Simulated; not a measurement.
# Br6TeCs2, PBE: a self-consistent calculation at fixed positions

Program: an electronic-structure code (development build), plane waves with its own PAW datasets. The cell is strained, with displaced atoms. It was generated, and needn't be a real material.

## Input

Lengths are in Å, energies in eV and positions fractional. Keys for the starting density, mixing and convergence are left out.

```yaml
crystal:
  lattice:
    - [0.147217, 5.281212, 5.401678]
    - [5.429471, 0.122204, 5.426691]
    - [5.3863, 5.263055, 0.165374]
  atoms:
    - { symbol: Br, position: [0.756972, 0.25934, 0.216662] }
    - { symbol: Br, position: [0.263435, 0.750913, 0.242608] }
    - { symbol: Br, position: [0.224985, 0.758625, 0.77063] }
    - { symbol: Br, position: [0.750907, 0.260176, 0.744188] }
    - { symbol: Br, position: [0.249845, 0.246596, 0.7794] }
    - { symbol: Br, position: [0.77377, 0.789728, 0.21456] }
    - { symbol: Te, position: [0.01809, 0.015731, 0.971534] }
    - { symbol: Cs, position: [0.252193, 0.228508, 0.24356] }
    - { symbol: Cs, position: [0.740025, 0.765589, 0.75252] }
kpoints:
  mp_grid: { grid: [3, 3, 3], shift: [0.5, 0.5, 0.5] }
magnetization:
  spin_polarized: false
scf:
  occupations: { method: fermi_dirac }
  lower_state_search: "off"
hamiltonian:
  pseudopotentials: { kind: paw }
  xc: pbe
basis:
  ecutwfc: 420
```

## Result

- Free energy: -35028.8287 eV per cell, -3892.0921 eV per atom (its zero depends on the PAW datasets)
- Energy extrapolated to zero smearing: -35028.8287 eV per cell
- Valence electrons: 76
- k-points at the start of the run: 14
- Spin: not polarised

Electrons near each atom are the smooth valence density's integral over a sphere (radii in Å: Br 1.40, Te 1.40, Cs 1.40). The spheres may overlap, only waves up to 11 Å⁻¹ are summed, and the values aren't ionic charges.

| Atom | Electrons |
|---|---|
| Br 1 | 6.13 |
| Br 2 | 6.09 |
| Br 3 | 6.18 |
| Br 4 | 6.12 |
| Br 5 | 6.18 |
| Br 6 | 6.18 |
| Te 7 | 14.16 |
| Cs 8 | 6.70 |
| Cs 9 | 6.69 |

Long-wave Fourier components of the smooth valence density, as the integral over the cell of the density times exp(-iG·r), in electrons:

| h k l | d, Å | Re | Im |
|---|---|---|---|
| 1 1 1 | 6.277 | 13.0 | -0.59 |
| 0 1 0 | 6.085 | 16.2 | -1.47 |
| 1 0 0 | 6.051 | 14.4 | -1.47 |
| 0 0 1 | 6.023 | 17.9 | 2.40 |
| 0 1 1 | 5.331 | 11.6 | -0.11 |
| 1 1 0 | 5.328 | 11.5 | -2.14 |
| 1 0 1 | 5.209 | 11.1 | 0.87 |
| 1 2 1 | 3.837 | 11.6 | 1.01 |
| 2 1 1 | 3.774 | 11.5 | 2.49 |
| 1 1 2 | 3.762 | 11.2 | 0.32 |
| 1 0 -1 | 3.704 | 11.4 | -3.10 |
| 1 -1 0 | 3.691 | 11.2 | -0.60 |
| 0 1 -1 | 3.677 | 11.2 | -2.06 |
| 2 2 1 | 3.268 | 9.19 | -1.73 |

This state isn't known to be the ground state.
